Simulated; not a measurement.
# SnLa3, a composed functional: a self-consistent calculation at fixed positions

Program: an electronic-structure code (development build), plane waves with its own PAW datasets. The cell is a known structure type with other elements put in, at an estimated volume. It was generated, and needn't be a real material.

## Input

Lengths are in Å, energies in eV and positions fractional. Keys for the starting density, mixing and convergence are left out.

```yaml
crystal:
  lattice:
    - [5.216482, 0.0, 0.0]
    - [0.0, 5.216482, 0.0]
    - [0.0, 0.0, 5.216482]
  atoms:
    - { symbol: Sn, position: [0.0, 0.0, 0.0] }
    - { symbol: La, position: [0.0, 0.5, 0.5] }
    - { symbol: La, position: [0.5, 0.0, 0.5] }
    - { symbol: La, position: [0.5, 0.5, 0.0] }
kpoints:
  mp_grid: { grid: [4, 4, 4], shift: [0.5, 0.5, 0.5] }
magnetization:
  spin_polarized: false
scf:
  occupations: { method: fermi_dirac }
  lower_state_search: "off"
hamiltonian:
  pseudopotentials: { kind: paw }
  xc: { exchange: rpbe, correlation: pbe }
basis:
  ecutwfc: 420
```

## Result

- Free energy: -24813.9605 eV per cell, -6203.4901 eV per atom (its zero depends on the PAW datasets)
- Energy extrapolated to zero smearing: -24813.8701 eV per cell
- Valence electrons: 47
- k-points at the start of the run: 4
- Spin: not polarised

Electrons near each atom are the smooth valence density's integral over a sphere (radii in Å: Sn 1.40, La 1.40). The spheres may overlap, only waves up to 11 Å⁻¹ are summed, and the values aren't ionic charges.

| Atom | Electrons |
|---|---|
| Sn 1 | 12.18 |
| La 2 | 8.24 |
| La 3 | 8.24 |
| La 4 | 8.24 |

Long-wave Fourier components of the smooth valence density, as its integral over the cell times exp(-iG·r), in electrons:

| h k l | d, Å | Re | Im |
|---|---|---|---|
| 0 0 1 | 5.216 | 3.90 | 0.00 |
| 0 1 0 | 5.216 | 3.90 | 0.00 |
| 1 0 0 | 5.216 | 3.90 | 0.00 |
| 0 1 1 | 3.689 | 4.29 | 0.00 |
| 0 1 -1 | 3.689 | 4.29 | 0.00 |
| 1 0 1 | 3.689 | 4.29 | 0.00 |
| 1 0 -1 | 3.689 | 4.29 | 0.00 |
| 1 1 0 | 3.689 | 4.29 | 0.00 |
| 1 -1 0 | 3.689 | 4.29 | 0.00 |
| 1 1 1 | 3.012 | 20.1 | 0.00 |
| 1 1 -1 | 3.012 | 20.1 | 0.00 |
| 1 -1 1 | 3.012 | 20.1 | 0.00 |
| 1 -1 -1 | 3.012 | 20.1 | 0.00 |
| 0 0 2 | 2.608 | 16.2 | 0.00 |

This state isn't known to be the ground state.
